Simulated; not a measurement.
# H4Ca8N4, PBE: a self-consistent calculation at fixed positions

Program: an electronic-structure code (development build), plane waves with its own PAW datasets. The cell is strained, with displaced atoms. It was generated, and needn't be a real material.

## Input

Lengths are in Å, energies in eV and positions fractional. Keys for the starting density, mixing and convergence are left out.

```yaml
crystal:
  lattice:
    - [0.003832, 5.124615, 5.011636]
    - [5.114013, 0.018572, 4.996896]
    - [5.181699, 5.177562, -0.049115]
  atoms:
    - { symbol: H, position: [0.987156, 0.996903, 0.986045] }
    - { symbol: H, position: [0.512042, 0.970921, 0.998319] }
    - { symbol: H, position: [0.995807, 0.032618, 0.4903] }
    - { symbol: H, position: [0.01814, 0.543672, 0.950713] }
    - { symbol: Ca, position: [0.260886, 0.26452, 0.23422] }
    - { symbol: Ca, position: [0.193572, 0.753337, 0.764216] }
    - { symbol: Ca, position: [0.262746, 0.261982, 0.737901] }
    - { symbol: Ca, position: [0.709033, 0.280253, 0.749814] }
    - { symbol: Ca, position: [0.753499, 0.202649, 0.315196] }
    - { symbol: Ca, position: [0.756482, 0.734641, 0.754585] }
    - { symbol: Ca, position: [0.23055, 0.734107, 0.235386] }
    - { symbol: Ca, position: [0.750383, 0.738285, 0.260327] }
    - { symbol: "N", position: [0.520689, 0.485559, 0.499369] }
    - { symbol: "N", position: [0.99217, 0.460544, 0.517506] }
    - { symbol: "N", position: [0.486511, 0.498162, 0.032363] }
    - { symbol: "N", position: [0.428288, 0.026093, 0.500632] }
kpoints:
  mp_grid: { grid: [3, 3, 3], shift: [0.5, 0.0, 0.0] }
magnetization:
  spin_polarized: false
scf:
  occupations: { method: fermi_dirac }
  lower_state_search: "off"
hamiltonian:
  pseudopotentials: { kind: paw }
  xc: pbe
basis:
  ecutwfc: 420
```

## Result

- Free energy: -16142.1896 eV per cell, -1008.8868 eV per atom (its zero depends on the PAW datasets)
- Energy extrapolated to zero smearing: -16142.1464 eV per cell
- Valence electrons: 104
- k-points at the start of the run: 14
- Spin: not polarised

Electrons near each atom are the smooth valence density's integral over a sphere (radii in Å: H 0.66, Ca 1.40, N 1.02). The spheres may overlap, only waves up to 11 Å⁻¹ are summed, and the values aren't ionic charges.

| Atom | Electrons |
|---|---|
| H 1 | 0.63 |
| H 2 | 0.63 |
| H 3 | 0.64 |
| H 4 | 0.68 |
| Ca 5 | 8.70 |
| Ca 6 | 8.54 |
| Ca 7 | 8.56 |
| Ca 8 | 8.66 |
| Ca 9 | 8.54 |
| Ca 10 | 8.48 |
| Ca 11 | 8.58 |
| Ca 12 | 8.51 |
| N 13 | 4.68 |
| N 14 | 4.64 |
| N 15 | 4.65 |
| N 16 | 4.60 |

Long-wave Fourier components of the smooth valence density, as its integral over the cell times exp(-iG·r), in electrons:

| h k l | d, Å | Re | Im |
|---|---|---|---|
| 0 0 1 | 5.959 | -9.99 | 0.62 |
| 1 1 1 | 5.883 | 6.58 | 2.47 |
| 1 0 0 | 5.879 | -6.38 | -1.27 |
| 0 1 0 | 5.856 | -10.4 | -1.76 |
| 0 1 1 | 5.145 | -0.06 | 4.46 |
| 1 0 1 | 5.141 | -1.09 | -2.50 |
| 1 1 0 | 5.028 | -0.23 | 6.09 |
| 1 1 2 | 3.662 | 1.64 | -3.78 |
| 1 0 -1 | 3.619 | 0.56 | -4.78 |
| 1 -1 0 | 3.612 | 2.00 | -6.40 |
| 0 1 -1 | 3.607 | -1.56 | 7.91 |
| 2 1 1 | 3.583 | 0.67 | -3.90 |
| 1 2 1 | 3.574 | 0.15 | -1.04 |
| 0 1 2 | 3.120 | -2.20 | -0.13 |

This state isn't known to be the ground state.
